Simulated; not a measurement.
# EuGeSe4Bi2, r2SCAN: a self-consistent calculation at fixed positions

Program: an electronic-structure code (development build), plane waves with its own PAW datasets. The cell is a known structure type with other elements put in, at an estimated volume. It was generated, and needn't be a real material.

## Input

Lengths are in Å, energies in eV and positions fractional. Keys for the starting density, mixing and convergence are left out.

```yaml
crystal:
  lattice:
    - [-3.650631, 3.650631, 4.292826]
    - [3.650631, -3.650631, 4.292826]
    - [3.650631, 3.650631, -4.292826]
  atoms:
    - { symbol: Eu, position: [0.0, 0.0, 0.0] }
    - { symbol: Ge, position: [0.5, 0.5, 0.0] }
    - { symbol: Se, position: [0.46722, 0.46722, 0.60724] }
    - { symbol: Se, position: [0.53278, 0.14002, 0.0] }
    - { symbol: Se, position: [0.85998, 0.85998, 0.39276] }
    - { symbol: Se, position: [0.14002, 0.53278, 0.0] }
    - { symbol: Bi, position: [0.75, 0.25, 0.5] }
    - { symbol: Bi, position: [0.25, 0.75, 0.5] }
kpoints:
  mp_grid: { grid: [3, 3, 4], shift: [0.0, 0.0, 0.5] }
magnetization:
  spin_polarized: false
scf:
  occupations: { method: fermi_dirac }
  lower_state_search: standard
hamiltonian:
  pseudopotentials: { kind: paw }
  xc: r2scan
basis:
  ecutwfc: 500
```

## Result

- Free energy: -59812.7902 eV per cell, -7476.5988 eV per atom (its zero depends on the PAW datasets)
- Energy extrapolated to zero smearing: -59812.6606 eV per cell
- Valence electrons: 125
- k-points at the start of the run: 18 (the crystal's symmetry wasn't imposed)
- Spin: not polarised

Electrons near each atom are the smooth valence density's integral over a sphere (radii in Å: Eu 1.40, Ge 1.40, Se 1.40, Bi 1.40). The spheres may overlap, only waves up to 11 Å⁻¹ are summed, and the values aren't ionic charges.

| Atom | Electrons |
|---|---|
| Eu 1 | 14.60 |
| Ge 2 | 12.98 |
| Se 3 | 15.13 |
| Se 4 | 15.13 |
| Se 5 | 15.13 |
| Se 6 | 15.13 |
| Bi 7 | 12.83 |
| Bi 8 | 12.83 |

Long-wave Fourier components of the smooth valence density, as its integral over the cell times exp(-iG·r), in electrons:

| h k l | d, Å | Re | Im |
|---|---|---|---|
| 0 1 0 | 5.562 | -8.13 | 0.00 |
| 0 1 -1 | 5.562 | -8.13 | 0.00 |
| 1 0 0 | 5.562 | -8.13 | 0.00 |
| 1 0 -1 | 5.562 | -8.13 | 0.00 |
| 0 0 1 | 5.163 | 7.92 | 0.00 |
| 1 -1 0 | 5.163 | 7.92 | 0.00 |
| 1 1 -1 | 4.293 | -21.9 | 0.00 |
| 1 -1 1 | 3.651 | 2.60 | 0.00 |
| 1 -1 -1 | 3.651 | 2.60 | 0.00 |
| 0 2 -1 | 3.301 | 35.3 | -36.4 |
| 1 1 0 | 3.301 | 35.3 | 36.4 |
| 1 1 -2 | 3.301 | 35.3 | 36.5 |
| 2 0 -1 | 3.301 | 35.3 | -36.4 |
| 0 1 1 | 3.052 | 6.02 | -22.3 |

This state isn't known to be the ground state.
